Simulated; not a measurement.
# Se2TlNi2, PBEsol: a self-consistent calculation at fixed positions

Program: an electronic-structure code (development build), plane waves with its own PAW datasets. The cell matches entry 1538736 of the Crystallography Open Database, at 0.978 times its volume per atom.

## Input

Lengths are in Å, energies in eV and positions fractional. Keys for the starting density, mixing and convergence are left out.

```yaml
crystal:
  lattice:
    - [-1.92975194, 1.92975194, 6.65734641]
    - [1.92975194, -1.92975194, 6.65734641]
    - [1.92975194, 1.92975194, -6.65734641]
  atoms:
    - { symbol: Se, position: [0.36, 0.36, 0.0] }
    - { symbol: Se, position: [0.64, 0.64, 0.0] }
    - { symbol: Tl, position: [0.0, 0.0, 0.0] }
    - { symbol: Ni, position: [0.75, 0.25, 0.5], spin: 2, spin_axis: [-0.33918, -0.51676, -0.78608] }
    - { symbol: Ni, position: [0.25, 0.75, 0.5], spin: 2, spin_axis: [-0.39941, -0.80952, -0.4303] }
kpoints:
  mp_grid: { grid: [5, 5, 7], shift: [0.0, 0.0, 0.5] }
magnetization:
  noncollinear: true
  spin_orbit: false
scf:
  occupations: { method: fermi_dirac }
hamiltonian:
  pseudopotentials: { kind: paw }
  xc: pbesol
basis:
  ecutwfc: 420
```

## Result

- Free energy: -33755.2755 eV per cell, -6751.0551 eV per atom (its zero depends on the PAW datasets)
- Energy extrapolated to zero smearing: -33755.1819 eV per cell
- Valence electrons: 81
- k-points at the start of the run: 54
- Spin: spinor wavefunctions, with every site's spin moment under 0.01 μB

Electrons near each atom are the smooth valence density's integral over a sphere (radii in Å: Se 1.40, Tl 1.40, Ni 1.38). The spheres may overlap, only waves up to 11 Å⁻¹ are summed, and the values aren't ionic charges.

| Atom | Electrons |
|---|---|
| Se 1 | 15.09 |
| Se 2 | 15.09 |
| Tl 3 | 11.19 |
| Ni 4 | 17.69 |
| Ni 5 | 17.69 |

Long-wave Fourier components of the smooth valence density, as the integral over the cell of the density times exp(-iG·r), in electrons:

| h k l | d, Å | Re | Im |
|---|---|---|---|
| 1 1 -1 | 6.657 | -28.0 | 0.00 |
| 1 0 -1 | 3.707 | -7.21 | 0.00 |
| 0 1 0 | 3.707 | -7.21 | 0.00 |
| 0 1 -1 | 3.707 | -7.21 | 0.00 |
| 1 0 0 | 3.707 | -7.21 | 0.00 |
| 2 2 -2 | 3.329 | 14.6 | 0.00 |
| 1 2 -2 | 2.912 | 25.3 | 0.00 |
| 1 2 -1 | 2.912 | 25.3 | 0.00 |
| 2 1 -2 | 2.912 | 25.3 | 0.00 |
| 2 1 -1 | 2.912 | 25.3 | 0.00 |
| 1 -1 0 | 2.729 | 0.65 | 0.00 |
| 0 0 1 | 2.729 | 0.65 | 0.00 |
| 2 0 -1 | 2.525 | 26.8 | 0.00 |
| 0 2 -1 | 2.525 | 26.8 | 0.00 |

This state isn't known to be the ground state.
